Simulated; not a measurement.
# CaO, Hartree-Fock: a self-consistent calculation at fixed positions

Program: an electronic-structure code (development build), plane waves with its own PAW datasets. The cell matches entry 9006720 of the Crystallography Open Database, at 1.006 times its volume per atom.

## Input

Lengths are in Å, energies in eV and positions fractional. Keys for the starting density, mixing and convergence are left out.

```yaml
crystal:
  lattice:
    - [0.0, 2.455257, 2.455257]
    - [2.455257, 0.0, 2.455257]
    - [2.455257, 2.455257, 0.0]
  atoms:
    - { symbol: Ca, position: [0.0, 0.0, 0.0] }
    - { symbol: O, position: [0.5, 0.5, 0.5] }
kpoints:
  mp_grid: { grid: [4, 4, 4], shift: [0, 0, 0] }
magnetization:
  spin_polarized: false
scf:
  occupations: { method: fermi_dirac }
hamiltonian:
  pseudopotentials: { kind: paw }
  xc: hf
basis:
  ecutwfc: 420
```

## Result

The hybrid ran on the mesh above. Its free energy and density were then corrected to a 6×6×6 mesh, by adding the change that a PBE run showed between the two meshes.

- Free energy: -2362.2173 eV per cell, -1181.1087 eV per atom (its zero depends on the PAW datasets)
- Valence electrons: 16
- k-points at the start of the run: 8
- Spin: not polarised

Electrons near each atom are the smooth valence density's integral over a sphere (radii in Å: Ca 1.40, O 0.95). The spheres may overlap, only waves up to 11 Å⁻¹ are summed, and the values aren't ionic charges.

| Atom | Electrons |
|---|---|
| Ca 1 | 8.44 |
| O 2 | 5.78 |

Long-wave Fourier components of the smooth valence density, as its integral over the cell times exp(-iG·r), in electrons:

| h k l | d, Å | Re | Im |
|---|---|---|---|
| 0 0 1 | 2.835 | 0.83 | 0.00 |
| 0 1 0 | 2.835 | 0.83 | 0.00 |
| 1 0 0 | 2.835 | 0.83 | 0.00 |
| 1 1 1 | 2.835 | 0.83 | 0.00 |
| 0 1 1 | 2.455 | 8.67 | 0.00 |
| 1 0 1 | 2.455 | 8.67 | 0.00 |
| 1 1 0 | 2.455 | 8.67 | 0.00 |
| 0 1 -1 | 1.736 | 5.14 | 0.00 |
| 1 0 -1 | 1.736 | 5.14 | 0.00 |
| 1 1 2 | 1.736 | 5.14 | 0.00 |
| 1 2 1 | 1.736 | 5.14 | 0.00 |
| 1 -1 0 | 1.736 | 5.14 | 0.00 |
| 2 1 1 | 1.736 | 5.14 | 0.00 |
| 0 1 2 | 1.481 | 0.28 | 0.00 |

This state isn't known to be the ground state.
